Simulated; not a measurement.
# Ru3B2Ce, a composed functional: a self-consistent calculation at fixed positions

Program: an electronic-structure code (development build), plane waves with its own PAW datasets. The cell is strained, with displaced atoms. It was generated, and needn't be a real material.

## Input

Lengths are in Å, energies in eV and positions fractional. Keys for the starting density, mixing and convergence are left out.

```yaml
crystal:
  lattice:
    - [5.65340062, 0.06982437, -0.0107226]
    - [-2.76623066, 4.58470013, 0.10288878]
    - [-0.00580266, 0.06094296, 3.13174539]
  atoms:
    - { symbol: Ru, position: [0.49473444, 0.99905225, 0.4963724] }
    - { symbol: Ru, position: [0.49984219, 0.5025002, 0.4995825] }
    - { symbol: Ru, position: [0.00037838, 0.50081472, 0.50129449] }
    - { symbol: B, position: [0.33245815, 0.66869867, 0.00363186] }
    - { symbol: B, position: [0.67004856, 0.33592094, 0.99904429] }
    - { symbol: Ce, position: [0.99811863, 0.99567238, 0.00926939] }
kpoints:
  mp_grid: { grid: [2, 2, 4], shift: [0, 0, 0] }
magnetization:
  spin_polarized: false
scf:
  occupations: { method: fermi_dirac }
hamiltonian:
  pseudopotentials: { kind: paw }
  xc: { preset: r2scan0, exx: 0.058 }
basis:
  ecutwfc: 500
```

## Result

The hybrid ran on the mesh above. Its free energy and density were then corrected to a 4×4×6 mesh, by adding the change that an r2SCAN run showed between the two meshes.

- Free energy: -24576.3726 eV per cell, -4096.0621 eV per atom (its zero depends on the PAW datasets)
- Valence electrons: 66
- k-points at the start of the run: 12
- Spin: not polarised

Electrons near each atom are the smooth valence density's integral over a sphere (radii in Å: Ru 1.40, B 1.15, Ce 1.40). The spheres may overlap, only waves up to 11 Å⁻¹ are summed, and the values aren't ionic charges.

| Atom | Electrons |
|---|---|
| Ru 1 | 15.54 |
| Ru 2 | 15.47 |
| Ru 3 | 15.45 |
| B 4 | 3.05 |
| B 5 | 3.02 |
| Ce 6 | 9.38 |

Long-wave Fourier components of the smooth valence density, as its integral over the cell times exp(-iG·r), in electrons:

| h k l | d, Å | Re | Im |
|---|---|---|---|
| 1 0 0 | 4.876 | -7.20 | -0.36 |
| 1 -1 0 | 4.766 | -7.30 | -0.31 |
| 0 1 0 | 4.616 | -7.22 | 0.59 |
| 0 0 1 | 3.130 | -22.4 | -0.49 |
| 2 -1 0 | 2.826 | -2.88 | 0.36 |
| 1 1 0 | 2.732 | -2.96 | -0.32 |
| 1 -2 0 | 2.674 | -3.03 | -0.50 |
| 1 0 1 | 2.655 | 10.9 | 0.46 |
| 1 -1 -1 | 2.646 | 10.9 | 0.14 |
| 0 1 1 | 2.641 | 10.9 | -0.56 |
| 1 0 -1 | 2.613 | 10.8 | 0.26 |
| 1 -1 1 | 2.587 | 10.5 | -0.03 |
| 0 1 -1 | 2.543 | 10.3 | 0.29 |
| 2 0 0 | 2.438 | 24.9 | 0.57 |

This state isn't known to be the ground state.
